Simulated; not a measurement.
# Sb2Ni4O8, PBE +U: a self-consistent calculation at fixed positions

Program: an electronic-structure code (development build), plane waves with its own PAW datasets. The cell is a known structure type with other elements put in, at an estimated volume. It was generated, and needn't be a real material.

## Input

Lengths are in Å, energies in eV and positions fractional. Keys for the starting density, mixing and convergence are left out.

```yaml
crystal:
  lattice:
    - [-8.09577514, 0.0, 0.0]
    - [0.0, 0.0, 4.85287003]
    - [0.0, 4.41927041, 2.42643551]
  atoms:
    - { symbol: Sb, position: [0.75, 0.9704, 0.0598] }
    - { symbol: Sb, position: [0.25, 0.0302, 0.9402] }
    - { symbol: Ni, position: [0.9459, 0.361, 0.3434] }
    - { symbol: Ni, position: [0.0541, 0.7044, 0.6566] }
    - { symbol: Ni, position: [0.5541, 0.361, 0.3434] }
    - { symbol: Ni, position: [0.4459, 0.7044, 0.6566] }
    - { symbol: O, position: [0.9436, 0.9969, 0.3816] }
    - { symbol: O, position: [0.0564, 0.3785, 0.6184] }
    - { symbol: O, position: [0.5564, 0.9969, 0.3816] }
    - { symbol: O, position: [0.4436, 0.3785, 0.6184] }
    - { symbol: O, position: [0.0, 0.6412, 0.0] }
    - { symbol: O, position: [0.5, 0.6412, 0.0] }
    - { symbol: O, position: [0.75, 0.4678, 0.3698] }
    - { symbol: O, position: [0.25, 0.8376, 0.6302] }
kpoints:
  mp_grid: { grid: [3, 4, 4], shift: [0.0, 0.0, 0.0] }
magnetization:
  spin_polarized: true
scf:
  occupations: { method: fermi_dirac }
hamiltonian:
  pseudopotentials: { kind: paw }
  xc: pbe
  hubbard:
    projectors: atomic
    sites: [{ species: Ni, l: d, u: 5.15, j: 0.77 }]
basis:
  ecutwfc: 420
```

## Result

- Free energy: -40843.2061 eV per cell, -2917.3719 eV per atom (its zero depends on the PAW datasets)
- Energy extrapolated to zero smearing: -40843.1278 eV per cell
- Valence electrons: 150
- k-points at the start of the run: 26 (the crystal's symmetry wasn't imposed)
- Spin: collinear
- Total spin moment of the cell: about 0.0 μB

Electrons near each atom are the smooth valence density's integral over a sphere (radii in Å: Sb 1.40, Ni 1.38, O 0.95). The spheres may overlap, only waves up to 11 Å⁻¹ are summed, and the values aren't ionic charges. The spin moments are the program's own, from other spheres that don't overlap.

| Atom | Electrons | Spin moment, μB |
|---|---|---|
| Sb 1 | 12.83 | 0.00 |
| Sb 2 | 12.83 | 0.00 |
| Ni 3 | 20.40 | 1.19 |
| Ni 4 | 20.40 | -1.18 |
| Ni 5 | 20.40 | -1.19 |
| Ni 6 | 20.40 | 1.18 |
| O 7 | 5.87 | 0.02 |
| O 8 | 5.87 | -0.01 |
| O 9 | 5.87 | -0.02 |
| O 10 | 5.87 | 0.01 |
| O 11 | 5.87 | 0.00 |
| O 12 | 5.87 | 0.00 |
| O 13 | 5.87 | 0.00 |
| O 14 | 5.87 | 0.00 |

Long-wave Fourier components of the smooth valence density, as its integral over the cell times exp(-iG·r), in electrons:

| h k l | d, Å | Re | Im |
|---|---|---|---|
| 0 0 1 | 4.419 | -25.6 | 0.00 |
| 0 1 1 | 4.254 | -12.8 | 10.3 |
| 0 1 0 | 4.254 | -12.8 | 10.3 |
| 2 0 0 | 4.048 | 41.1 | 0.00 |
| 1 0 1 | 3.879 | 36.2 | 0.00 |
| 1 0 -1 | 3.879 | -36.2 | 0.00 |
| 1 1 1 | 3.766 | -16.0 | 5.04 |
| 1 -1 -1 | 3.766 | 16.0 | 5.04 |
| 1 1 0 | 3.766 | 16.0 | -5.03 |
| 1 -1 0 | 3.766 | -16.0 | -5.03 |
| 2 0 1 | 2.985 | -34.2 | 0.00 |
| 2 0 -1 | 2.985 | -34.2 | 0.00 |
| 2 1 1 | 2.932 | -37.8 | 3.45 |
| 2 -1 -1 | 2.932 | -37.8 | -3.45 |

This state isn't known to be the ground state.
